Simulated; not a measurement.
# BaYb2NiF5, PBE: a self-consistent calculation at fixed positions

Program: an electronic-structure code (development build), plane waves with its own PAW datasets. The cell is a known structure type with other elements put in, then strained and with its atoms displaced. It was generated, and needn't be a real material.

## Input

Lengths are in Å, energies in eV and positions fractional. Keys for the starting density, mixing and convergence are left out.

```yaml
crystal:
  lattice:
    - [-0.025357, 6.008304, 0.013267]
    - [3.806821, -0.01664, -0.042234]
    - [1.952986, 2.983, -5.670592]
  atoms:
    - { symbol: Ba, position: [0.484873, 0.520631, 0.983927] }
    - { symbol: Yb, position: [0.172999, 0.677391, 0.622603] }
    - { symbol: Yb, position: [0.768695, 0.278026, 0.445647] }
    - { symbol: Ni, position: [0.996661, 0.015761, 0.007717] }
    - { symbol: F, position: [0.397548, 0.147341, 0.650136] }
    - { symbol: F, position: [0.890912, 0.148233, 0.72447] }
    - { symbol: F, position: [0.618816, 0.847098, 0.306548] }
    - { symbol: F, position: [0.097092, 0.856101, 0.307678] }
    - { symbol: F, position: [0.995307, 0.503063, 0.998202] }
kpoints:
  mp_grid: { grid: [4, 5, 3], shift: [0.5, 0.5, 0.5] }
magnetization:
  spin_polarized: false
scf:
  occupations: { method: fermi_dirac }
  lower_state_search: "off"
hamiltonian:
  pseudopotentials: { kind: paw }
  xc: pbe
basis:
  ecutwfc: 420
```

## Result

- Free energy: -43427.0589 eV per cell, -4825.2288 eV per atom (its zero depends on the PAW datasets)
- Energy extrapolated to zero smearing: -43426.9783 eV per cell
- Valence electrons: 111
- k-points at the start of the run: 30
- Spin: not polarised

Electrons near each atom are the smooth valence density's integral over a sphere (radii in Å: Ba 1.40, Yb 1.40, Ni 1.38, F 0.96). The spheres may overlap, only waves up to 11 Å⁻¹ are summed, and the values aren't ionic charges.

| Atom | Electrons |
|---|---|
| Ba 1 | 7.44 |
| Yb 2 | 22.32 |
| Yb 3 | 22.37 |
| Ni 4 | 18.07 |
| F 5 | 6.79 |
| F 6 | 6.75 |
| F 7 | 6.71 |
| F 8 | 6.71 |
| F 9 | 6.82 |

Long-wave Fourier components of the smooth valence density, as its integral over the cell times exp(-iG·r), in electrons:

| h k l | d, Å | Re | Im |
|---|---|---|---|
| 0 0 1 | 5.655 | -14.5 | 7.12 |
| 1 0 0 | 5.316 | 28.5 | 3.01 |
| 1 0 1 | 5.296 | 28.4 | -0.25 |
| 0 1 1 | 3.632 | 7.94 | -1.54 |
| 0 1 0 | 3.583 | 7.36 | -2.23 |
| 1 -1 0 | 3.228 | -21.2 | 0.74 |
| 1 1 1 | 3.203 | -18.9 | -5.17 |
| 1 0 -1 | 3.200 | -6.04 | -8.08 |
| 1 0 2 | 3.187 | -13.5 | 4.66 |
| 2 0 1 | 3.004 | 33.8 | 6.18 |
| 1 -1 -1 | 2.829 | 38.0 | 12.9 |
| 0 0 2 | 2.828 | 19.7 | -6.16 |
| 1 1 2 | 2.807 | 36.2 | -1.31 |
| 1 -1 1 | 2.778 | 35.7 | -1.83 |

This state isn't known to be the ground state.
